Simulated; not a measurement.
# AlRu, a composed functional: a self-consistent calculation at fixed positions

Program: an electronic-structure code (development build), plane waves with its own PAW datasets. The cell is a crystal's, with a point defect. It was generated, and needn't be a real material.

## Input

Lengths are in Å, energies in eV and positions fractional. Keys for the starting density, mixing and convergence are left out.

```yaml
crystal:
  lattice:
    - [3.018707, 0.014482, 0.017351]
    - [0.014482, 2.995213, -0.017569]
    - [0.017351, -0.017569, 3.002383]
  atoms:
    - { symbol: Al, position: [0.439315, 0.435854, 0.553164] }
    - { symbol: Ru, position: [0.05011, 0.980421, 0.023896] }
kpoints:
  mp_grid: { grid: [6, 6, 6], shift: [0.5, 0.0, 0.5] }
magnetization:
  spin_polarized: false
scf:
  occupations: { method: cold, width: 0.0167 }
  lower_state_search: "off"
hamiltonian:
  pseudopotentials: { kind: paw }
  xc:
    exchange: { pbe: { weight: 1.0, kappa: 1.22, mu: 0.1762 } }
    correlation: pbe
basis:
  ecutwfc: 420
```

## Result

- Free energy: -6384.0149 eV per cell, -3192.0075 eV per atom (its zero depends on the PAW datasets)
- Energy extrapolated to zero smearing: -6384.0149 eV per cell
- Valence electrons: 19
- k-points at the start of the run: 108
- Spin: not polarised

Electrons near each atom are the smooth valence density's integral over a sphere (radii in Å: Al 1.40, Ru 1.40). The spheres may overlap, only waves up to 11 Å⁻¹ are summed, and the values aren't ionic charges.

| Atom | Electrons |
|---|---|
| Al 1 | 2.82 |
| Ru 2 | 15.44 |

Long-wave Fourier components of the smooth valence density, as its integral over the cell times exp(-iG·r), in electrons:

| h k l | d, Å | Re | Im |
|---|---|---|---|
| 1 0 0 | 3.018 | 8.77 | -3.31 |
| 0 0 1 | 3.002 | 9.10 | -1.25 |
| 0 1 0 | 2.995 | 9.10 | 0.94 |
| 1 0 1 | 2.141 | 5.68 | -2.88 |
| 1 1 0 | 2.136 | 6.16 | -1.26 |
| 0 1 -1 | 2.133 | 6.04 | 1.66 |
| 1 0 -1 | 2.116 | 6.12 | -1.08 |
| 1 -1 0 | 2.116 | 5.61 | -2.65 |
| 0 1 1 | 2.108 | 6.13 | -0.17 |
| 1 -1 1 | 1.743 | 3.88 | -2.55 |
| 1 1 -1 | 1.741 | 4.54 | -0.02 |
| 1 1 1 | 1.740 | 4.36 | -1.42 |
| 1 -1 -1 | 1.716 | 4.31 | -1.17 |
| 2 0 0 | 1.509 | 2.41 | -1.91 |

This state isn't known to be the ground state.
